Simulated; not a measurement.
# Ru2Al2, HSE06: a self-consistent calculation at fixed positions

Program: an electronic-structure code (development build), plane waves with its own PAW datasets. The cell is strained, with displaced atoms. It was generated, and needn't be a real material.

## Input

Lengths are in Å, energies in eV and positions fractional. Keys for the starting density, mixing and convergence are left out.

```yaml
crystal:
  lattice:
    - [5.732677, -0.056513, 0.119204]
    - [-0.028256, 3.012245, -0.065995]
    - [0.059602, -0.065995, 3.127312]
  atoms:
    - { symbol: Ru, position: [0.227059, 0.529799, 0.494399] }
    - { symbol: Ru, position: [0.750395, 0.446742, 0.463945] }
    - { symbol: Al, position: [0.977845, 0.084449, 0.966036] }
    - { symbol: Al, position: [0.548023, 0.104711, 0.048655] }
kpoints:
  mp_grid: { grid: [2, 4, 4], shift: [0, 0, 0] }
magnetization:
  spin_polarized: false
scf:
  occupations: { method: fermi_dirac }
hamiltonian:
  pseudopotentials: { kind: paw }
  xc: hse06
basis:
  ecutwfc: 420
```

## Result

The hybrid ran on the mesh above. Its free energy and density were then corrected to a 3×6×6 mesh, by adding the change that a PBE run showed between the two meshes.

- Free energy: -12836.8698 eV per cell, -3209.2175 eV per atom (its zero depends on the PAW datasets)
- Valence electrons: 38
- k-points at the start of the run: 20
- Spin: not polarised

Electrons near each atom are the smooth valence density's integral over a sphere (radii in Å: Ru 1.40, Al 1.40). The spheres may overlap, only waves up to 11 Å⁻¹ are summed, and the values aren't ionic charges.

| Atom | Electrons |
|---|---|
| Ru 1 | 15.25 |
| Ru 2 | 15.86 |
| Al 3 | 2.99 |
| Al 4 | 3.23 |

Long-wave Fourier components of the smooth valence density, as its integral over the cell times exp(-iG·r), in electrons:

| h k l | d, Å | Re | Im |
|---|---|---|---|
| 1 0 0 | 5.729 | 2.11 | 1.03 |
| 0 0 1 | 3.123 | -18.7 | -2.74 |
| 0 1 0 | 3.010 | -17.9 | -2.20 |
| 2 0 0 | 2.864 | -17.5 | -2.79 |
| 1 0 1 | 2.788 | 0.54 | 0.44 |
| 1 0 -1 | 2.698 | -2.97 | 0.06 |
| 1 -1 0 | 2.684 | -5.82 | 0.08 |
| 1 1 0 | 2.645 | 3.36 | 0.55 |
| 0 1 -1 | 2.215 | 13.3 | -0.75 |
| 2 0 1 | 2.154 | 12.3 | 3.53 |
| 0 1 1 | 2.123 | 11.4 | 2.49 |
| 1 -1 1 | 2.095 | 2.94 | 0.35 |
| 2 -1 0 | 2.094 | 11.2 | 0.68 |
| 2 0 -1 | 2.071 | 11.5 | 0.12 |

This state isn't known to be the ground state.
